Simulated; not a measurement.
# O4Zr2, r2SCAN: a self-consistent calculation at fixed positions

Program: an electronic-structure code (development build), plane waves with its own PAW datasets. The cell is strained, with displaced atoms. It was generated, and needn't be a real material.

## Input

Lengths are in Å, energies in eV and positions fractional. Keys for the starting density, mixing and convergence are left out.

```yaml
crystal:
  lattice:
    - [3.411297, -0.04157229, 0.07534108]
    - [-0.04157229, 3.49258725, 0.01766837]
    - [0.10869826, 0.02549103, 5.1930165]
  atoms:
    - { symbol: O, position: [0.01602632, 0.48616207, 0.02466024] }
    - { symbol: O, position: [0.98119845, 0.48883101, 0.56562861] }
    - { symbol: O, position: [0.52315267, 0.03185869, 0.45906888] }
    - { symbol: O, position: [0.50018653, 0.97541584, 0.96641397] }
    - { symbol: Zr, position: [0.99689148, 0.00858074, 0.01965857] }
    - { symbol: Zr, position: [0.49479469, 0.55231153, 0.46218907] }
kpoints:
  mp_grid: { grid: [5, 5, 4], shift: [0.0, 0.0, 0.0] }
magnetization:
  spin_polarized: false
scf:
  occupations: { method: tetrahedron }
  lower_state_search: "off"
hamiltonian:
  pseudopotentials: { kind: paw }
  xc: r2scan
total_charge: 2
basis:
  ecutwfc: 500
```

## Result

- Free energy: -10685.7307 eV per cell, -1780.9551 eV per atom (its zero depends on the PAW datasets)
- Valence electrons: 46
- k-points at the start of the run: 51
- Spin: not polarised

Electrons near each atom are the smooth valence density's integral over a sphere (radii in Å: O 0.95, Zr 1.40). The spheres may overlap, only waves up to 11 Å⁻¹ are summed, and the values aren't ionic charges.

| Atom | Electrons |
|---|---|
| O 1 | 5.97 |
| O 2 | 5.87 |
| O 3 | 5.96 |
| O 4 | 5.99 |
| Zr 5 | 12.41 |
| Zr 6 | 12.06 |

Long-wave Fourier components of the smooth valence density, as its integral over the cell times exp(-iG·r), in electrons:

| h k l | d, Å | Re | Im |
|---|---|---|---|
| 0 0 1 | 5.189 | 0.62 | -2.07 |
| 0 1 0 | 3.492 | 0.17 | 0.83 |
| 1 0 0 | 3.408 | -0.04 | 0.72 |
| 0 1 1 | 2.912 | 10.7 | -1.42 |
| 1 0 1 | 2.907 | 11.1 | 0.69 |
| 0 1 -1 | 2.883 | 10.4 | 0.00 |
| 1 0 -1 | 2.794 | 10.9 | -3.03 |
| 0 0 2 | 2.595 | 23.4 | 0.50 |
| 1 -1 0 | 2.469 | -6.61 | 2.89 |
| 1 1 0 | 2.410 | -6.28 | -1.41 |
| 1 -1 1 | 2.251 | 0.51 | -1.60 |
| 1 1 1 | 2.218 | 0.11 | -2.10 |
| 1 -1 -1 | 2.209 | -0.31 | 2.44 |
| 1 1 -1 | 2.155 | -0.62 | 1.90 |

This state isn't known to be the ground state.
